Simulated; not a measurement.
# Co4Br7Cl, LDA: a self-consistent calculation at fixed positions

Program: an electronic-structure code (development build), plane waves with its own PAW datasets. The cell is a crystal's, with a point defect. It was generated, and needn't be a real material.

## Input

Lengths are in Å, energies in eV and positions fractional. Keys for the starting density, mixing and convergence are left out.

```yaml
crystal:
  lattice:
    - [2.10341, 3.053095, -6.116902]
    - [-3.710118, 6.280631, 0.241376]
    - [1.443545, 3.133335, 5.959514]
  atoms:
    - { symbol: Co, position: [0.986438, 0.989749, 0.988253] }
    - { symbol: Co, position: [0.990126, 0.501131, 0.99426] }
    - { symbol: Co, position: [0.498084, 0.004947, 0.506016] }
    - { symbol: Co, position: [0.512884, 0.499806, 0.510223] }
    - { symbol: Br, position: [0.051284, 0.163707, 0.306351] }
    - { symbol: Br, position: [0.036998, 0.671706, 0.278429] }
    - { symbol: Br, position: [0.540665, 0.1618, 0.779157] }
    - { symbol: Cl, position: [0.54785, 0.650133, 0.794533] }
    - { symbol: Br, position: [0.453586, 0.337319, 0.206421] }
    - { symbol: Br, position: [0.469031, 0.835505, 0.231342] }
    - { symbol: Br, position: [0.960924, 0.32939, 0.704615] }
    - { symbol: Br, position: [0.948386, 0.840745, 0.70512] }
kpoints:
  mp_grid: { grid: [3, 3, 4], shift: [0.0, 0.0, 0.5] }
magnetization:
  spin_polarized: false
scf:
  occupations: { method: fermi_dirac, width: 0.0301 }
  lower_state_search: "off"
hamiltonian:
  pseudopotentials: { kind: paw }
  xc: lda
total_charge: -2
basis:
  ecutwfc: 420
```

## Result

- Free energy: -40138.7338 eV per cell, -3344.8945 eV per atom (its zero depends on the PAW datasets)
- Energy extrapolated to zero smearing: -40138.6897 eV per cell
- Valence electrons: 126
- k-points at the start of the run: 18
- Spin: not polarised

Electrons near each atom are the smooth valence density's integral over a sphere (radii in Å: Co 1.39, Br 1.40, Cl 1.28). The spheres may overlap, only waves up to 11 Å⁻¹ are summed, and the values aren't ionic charges.

| Atom | Electrons |
|---|---|
| Co 1 | 16.54 |
| Co 2 | 16.43 |
| Co 3 | 16.53 |
| Co 4 | 16.48 |
| Br 5 | 6.13 |
| Br 6 | 6.17 |
| Br 7 | 6.18 |
| Cl 8 | 6.20 |
| Br 9 | 6.13 |
| Br 10 | 6.15 |
| Br 11 | 6.14 |
| Br 12 | 6.17 |

Long-wave Fourier components of the smooth valence density, as its integral over the cell times exp(-iG·r), in electrons:

| h k l | d, Å | Re | Im |
|---|---|---|---|
| 0 1 0 | 6.318 | -0.02 | 0.56 |
| 1 0 -1 | 6.011 | 63.6 | 1.38 |
| 1 0 0 | 5.705 | -0.45 | 3.88 |
| 0 1 1 | 5.558 | -0.84 | 2.08 |
| 1 1 0 | 5.507 | -0.61 | 0.31 |
| 0 0 1 | 5.312 | -1.15 | 3.45 |
| 1 -1 -1 | 4.593 | 0.67 | -1.11 |
| 1 1 -1 | 4.150 | -0.28 | 1.39 |
| 1 -1 0 | 3.567 | 1.78 | -2.02 |
| 1 1 1 | 3.563 | 0.55 | 4.42 |
| 0 2 1 | 3.549 | 1.69 | 5.39 |
| 2 0 -1 | 3.506 | -0.48 | 2.52 |
| 1 2 0 | 3.424 | -1.00 | 6.11 |
| 1 -1 -2 | 3.388 | 0.85 | -3.36 |

This state isn't known to be the ground state.
